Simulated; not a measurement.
# Hf2W4, LDA: a self-consistent calculation at fixed positions

Program: an electronic-structure code (development build), plane waves with its own PAW datasets. The cell matches entry 1537908 of the Crystallography Open Database, at 1.039 times its volume per atom.

## Input

Lengths are in Å, energies in eV and positions fractional. Keys for the starting density, mixing and convergence are left out.

```yaml
crystal:
  lattice:
    - [0.0, 3.844102, 3.844102]
    - [3.844102, 0.0, 3.844102]
    - [3.844102, 3.844102, 0.0]
  atoms:
    - { symbol: Hf, position: [0.0, 0.0, 0.0] }
    - { symbol: Hf, position: [0.25, 0.25, 0.25] }
    - { symbol: W, position: [0.625, 0.625, 0.625] }
    - { symbol: W, position: [0.125, 0.625, 0.625] }
    - { symbol: W, position: [0.625, 0.625, 0.125] }
    - { symbol: W, position: [0.625, 0.125, 0.625] }
kpoints:
  mp_grid: { grid: [4, 4, 4], shift: [0.0, 0.0, 0.0] }
magnetization:
  spin_polarized: false
scf:
  occupations: { method: fermi_dirac }
  lower_state_search: "off"
hamiltonian:
  pseudopotentials: { kind: paw }
  xc: lda
basis:
  ecutwfc: 420
```

## Result

- Free energy: -71473.6564 eV per cell, -11912.2761 eV per atom (its zero depends on the PAW datasets)
- Energy extrapolated to zero smearing: -71473.6301 eV per cell
- Valence electrons: 108
- k-points at the start of the run: 8
- Spin: not polarised

Electrons near each atom are the smooth valence density's integral over a sphere (radii in Å: Hf 1.40, W 1.40). The spheres may overlap, only waves up to 11 Å⁻¹ are summed, and the values aren't ionic charges.

| Atom | Electrons |
|---|---|
| Hf 1 | 23.90 |
| Hf 2 | 23.90 |
| W 3 | 12.60 |
| W 4 | 12.60 |
| W 5 | 12.60 |
| W 6 | 12.60 |

Long-wave Fourier components of the smooth valence density, as its integral over the cell times exp(-iG·r), in electrons:

| h k l | d, Å | Re | Im |
|---|---|---|---|
| 0 1 0 | 4.439 | 6.70 | -6.70 |
| 1 0 0 | 4.439 | 6.70 | -6.70 |
| 0 0 1 | 4.439 | 6.70 | -6.70 |
| 1 1 1 | 4.439 | 6.70 | 6.70 |
| 1 -1 0 | 2.718 | 32.4 | 0.00 |
| 1 2 1 | 2.718 | 32.4 | 0.00 |
| 2 1 1 | 2.718 | 32.4 | 0.00 |
| 0 1 -1 | 2.718 | 32.4 | 0.00 |
| 1 0 -1 | 2.718 | 32.4 | 0.00 |
| 1 1 2 | 2.718 | 32.4 | 0.00 |
| 0 2 1 | 2.318 | 21.3 | 21.3 |
| 1 1 -1 | 2.318 | 21.3 | -21.3 |
| 1 2 0 | 2.318 | 21.3 | 21.3 |
| 1 -1 1 | 2.318 | 21.3 | -21.3 |

This state isn't known to be the ground state.
